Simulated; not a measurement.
# S2YbRb, r2SCAN: a self-consistent calculation at fixed positions

Program: an electronic-structure code (development build), plane waves with its own PAW datasets. The cell is a known structure type with other elements put in, then strained and with its atoms displaced. It was generated, and needn't be a real material.

## Input

Lengths are in Å, energies in eV and positions fractional. Keys for the starting density, mixing and convergence are left out.

```yaml
crystal:
  lattice:
    - [2.083508, 3.554742, 0.018876]
    - [-2.074521, 3.549553, -0.002774]
    - [0.036518, -2.351132, 7.609965]
  atoms:
    - { symbol: S, position: [0.21257, 0.238751, 0.663906] }
    - { symbol: S, position: [0.856226, 0.717494, 0.291667] }
    - { symbol: Yb, position: [0.475205, 0.495862, 0.515249] }
    - { symbol: Rb, position: [0.949958, 0.996413, 0.960163] }
kpoints:
  mp_grid: { grid: [5, 5, 3], shift: [0.5, 0.5, 0.5] }
magnetization:
  spin_polarized: false
scf:
  occupations: { method: methfessel_paxton, width: 0.0199 }
  lower_state_search: standard
hamiltonian:
  pseudopotentials: { kind: paw }
  xc: r2scan
basis:
  ecutwfc: 500
```

## Result

- Free energy: -18902.1029 eV per cell, -4725.5257 eV per atom (its zero depends on the PAW datasets)
- Energy extrapolated to zero smearing: -18902.1029 eV per cell
- Valence electrons: 45
- k-points at the start of the run: 38
- Spin: not polarised

Electrons near each atom are the smooth valence density's integral over a sphere (radii in Å: S 1.32, Yb 1.40, Rb 1.40). The spheres may overlap, only waves up to 11 Å⁻¹ are summed, and the values aren't ionic charges.

| Atom | Electrons |
|---|---|
| S 1 | 5.49 |
| S 2 | 5.26 |
| Yb 3 | 22.02 |
| Rb 4 | 7.48 |

Long-wave Fourier components of the smooth valence density, as the integral over the cell of the density times exp(-iG·r), in electrons:

| h k l | d, Å | Re | Im |
|---|---|---|---|
| 0 0 1 | 7.615 | -18.8 | 3.37 |
| 0 0 2 | 3.808 | 17.7 | -2.42 |
| 1 0 0 | 3.555 | -9.87 | -1.95 |
| 0 1 0 | 3.538 | -13.3 | -0.47 |
| 1 1 -1 | 3.508 | -12.0 | -4.43 |
| 0 1 -1 | 3.427 | 16.3 | 1.06 |
| 1 0 -1 | 3.416 | 15.7 | 7.00 |
| 1 1 0 | 3.396 | 15.7 | 5.26 |
| 1 0 1 | 3.056 | 23.8 | 3.05 |
| 0 1 1 | 3.027 | 25.5 | 1.40 |
| 1 1 -2 | 3.010 | 24.1 | 3.55 |
| 0 1 -2 | 2.829 | -8.40 | -5.68 |
| 1 1 1 | 2.810 | -9.20 | 0.91 |
| 1 0 -2 | 2.809 | -9.62 | -6.85 |

This state isn't known to be the ground state.
